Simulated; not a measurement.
# H8Bi4, PBE: a self-consistent calculation at fixed positions

Program: an electronic-structure code (development build), plane waves with its own PAW datasets. The cell is a known structure type with other elements put in, then strained and with its atoms displaced. It was generated, and needn't be a real material.

## Input

Lengths are in Å, energies in eV and positions fractional. Keys for the starting density, mixing and convergence are left out.

```yaml
crystal:
  lattice:
    - [8.800788, 0.455801, -0.074162]
    - [0.248987, 5.050402, 0.152665]
    - [-0.038736, 0.145974, 4.742268]
  atoms:
    - { symbol: H, position: [0.993689, 0.275826, 0.938899] }
    - { symbol: H, position: [0.00879, 0.724491, 0.433687] }
    - { symbol: H, position: [0.506103, 0.780431, 0.429878] }
    - { symbol: H, position: [0.491284, 0.231608, 0.934658] }
    - { symbol: H, position: [0.119743, 0.453666, 0.583069] }
    - { symbol: H, position: [0.882873, 0.551813, 0.089005] }
    - { symbol: H, position: [0.379913, 0.949097, 0.08055] }
    - { symbol: H, position: [0.616164, 0.057054, 0.587101] }
    - { symbol: Bi, position: [0.154236, 0.108835, 0.260178] }
    - { symbol: Bi, position: [0.849814, 0.886635, 0.764064] }
    - { symbol: Bi, position: [0.344394, 0.601099, 0.765949] }
    - { symbol: Bi, position: [0.653278, 0.396977, 0.259725] }
kpoints:
  mp_grid: { grid: [2, 4, 4], shift: [0.0, 0.5, 0.0] }
magnetization:
  spin_polarized: false
scf:
  occupations: { method: fermi_dirac }
  lower_state_search: "off"
hamiltonian:
  pseudopotentials: { kind: paw }
  xc: pbe
basis:
  ecutwfc: 420
```

## Result

- Free energy: -49703.6988 eV per cell, -4141.9749 eV per atom (its zero depends on the PAW datasets)
- Energy extrapolated to zero smearing: -49703.6173 eV per cell
- Valence electrons: 68
- k-points at the start of the run: 16
- Spin: not polarised

Electrons near each atom are the smooth valence density's integral over a sphere (radii in Å: H 0.66, Bi 1.40). The spheres may overlap, only waves up to 11 Å⁻¹ are summed, and the values aren't ionic charges.

| Atom | Electrons |
|---|---|
| H 1 | 0.53 |
| H 2 | 0.52 |
| H 3 | 0.51 |
| H 4 | 0.53 |
| H 5 | 0.53 |
| H 6 | 0.55 |
| H 7 | 0.53 |
| H 8 | 0.54 |
| Bi 9 | 12.66 |
| Bi 10 | 12.66 |
| Bi 11 | 12.64 |
| Bi 12 | 12.64 |

Long-wave Fourier components of the smooth valence density, as its integral over the cell times exp(-iG·r), in electrons:

| h k l | d, Å | Re | Im |
|---|---|---|---|
| 1 0 0 | 8.766 | 0.31 | -0.37 |
| 0 1 0 | 5.023 | -0.84 | 0.13 |
| 0 0 1 | 4.735 | 0.73 | -0.11 |
| 1 1 0 | 4.563 | 16.0 | 0.33 |
| 2 0 0 | 4.383 | -11.3 | 0.07 |
| 1 0 -1 | 4.204 | -0.22 | -0.40 |
| 1 -1 0 | 4.179 | 16.3 | -0.58 |
| 1 0 1 | 4.130 | 0.09 | 0.18 |
| 0 1 1 | 3.558 | -21.2 | -0.33 |
| 2 1 0 | 3.483 | -21.2 | 0.11 |
| 1 1 1 | 3.363 | -23.8 | 0.02 |
| 0 1 -1 | 3.343 | 19.8 | 0.04 |
| 2 0 -1 | 3.251 | 30.3 | 5.05 |
| 1 -1 -1 | 3.234 | 22.3 | 0.06 |

This state isn't known to be the ground state.
